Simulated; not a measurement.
# Cs2Au2Se, revPBE with spin-orbit coupling: a self-consistent calculation at fixed positions

Program: an electronic-structure code (development build), plane waves with its own PAW datasets. The cell is a crystal's, with a point defect. It was generated, and needn't be a real material.

## Input

Lengths are in Å, energies in eV and positions fractional. Keys for the starting density, mixing and convergence are left out.

```yaml
crystal:
  lattice:
    - [3.504807, 4.203765, -0.039522]
    - [3.507535, -4.206032, 0.013668]
    - [0.024761, 0.042318, -6.688287]
  atoms:
    - { symbol: Cs, position: [0.357724, 0.643669, 0.735605] }
    - { symbol: Cs, position: [0.610345, 0.360968, 0.222521] }
    - { symbol: Au, position: [0.018953, 0.003498, 0.013152] }
    - { symbol: Au, position: [0.009806, 0.963145, 0.500003] }
    - { symbol: Se, position: [0.199578, 0.806515, 0.246261] }
kpoints:
  mp_grid: { grid: [4, 4, 3], shift: [0.0, 0.5, 0.0] }
magnetization:
  noncollinear: true
  spin_orbit: true
scf:
  occupations: { method: fermi_dirac }
hamiltonian:
  pseudopotentials: { kind: paw_fr }
  xc: revpbe
basis:
  ecutwfc: 420
```

## Result

- Free energy: -43231.7394 eV per cell, -8646.3479 eV per atom (its zero depends on the PAW datasets)
- Energy extrapolated to zero smearing: -43231.7382 eV per cell
- Valence electrons: 72
- k-points at the start of the run: 24
- Spin: spinor wavefunctions, with every site's spin moment under 0.01 μB

Electrons near each atom are the smooth valence density's integral over a sphere (radii in Å: Cs 1.40, Au 1.40, Se 1.40). The spheres may overlap, only waves up to 11 Å⁻¹ are summed, and the values aren't ionic charges.

| Atom | Electrons |
|---|---|
| Cs 1 | 6.71 |
| Cs 2 | 6.71 |
| Au 3 | 17.91 |
| Au 4 | 17.93 |
| Se 5 | 15.58 |

Long-wave Fourier components of the smooth valence density, as its integral over the cell times exp(-iG·r), in electrons:

| h k l | d, Å | Re | Im |
|---|---|---|---|
| 0 0 1 | 6.688 | 0.87 | -16.0 |
| 0 1 0 | 5.387 | 29.3 | 16.6 |
| 1 0 0 | 5.384 | 28.3 | -17.1 |
| 1 0 1 | 4.222 | -5.97 | -4.69 |
| 1 -1 0 | 4.205 | 17.5 | -13.7 |
| 0 1 -1 | 4.200 | -4.43 | 1.07 |
| 0 1 1 | 4.191 | 4.78 | -9.93 |
| 1 0 -1 | 4.166 | 5.21 | 4.19 |
| 1 -1 1 | 3.580 | -15.3 | 8.89 |
| 1 -1 -1 | 3.539 | 15.8 | -6.14 |
| 1 1 0 | 3.506 | 45.8 | 0.58 |
| 0 0 2 | 3.344 | 6.57 | -4.56 |
| 1 1 1 | 3.115 | 0.56 | -15.5 |
| 1 1 -1 | 3.096 | 0.51 | 8.25 |

This state isn't known to be the ground state.
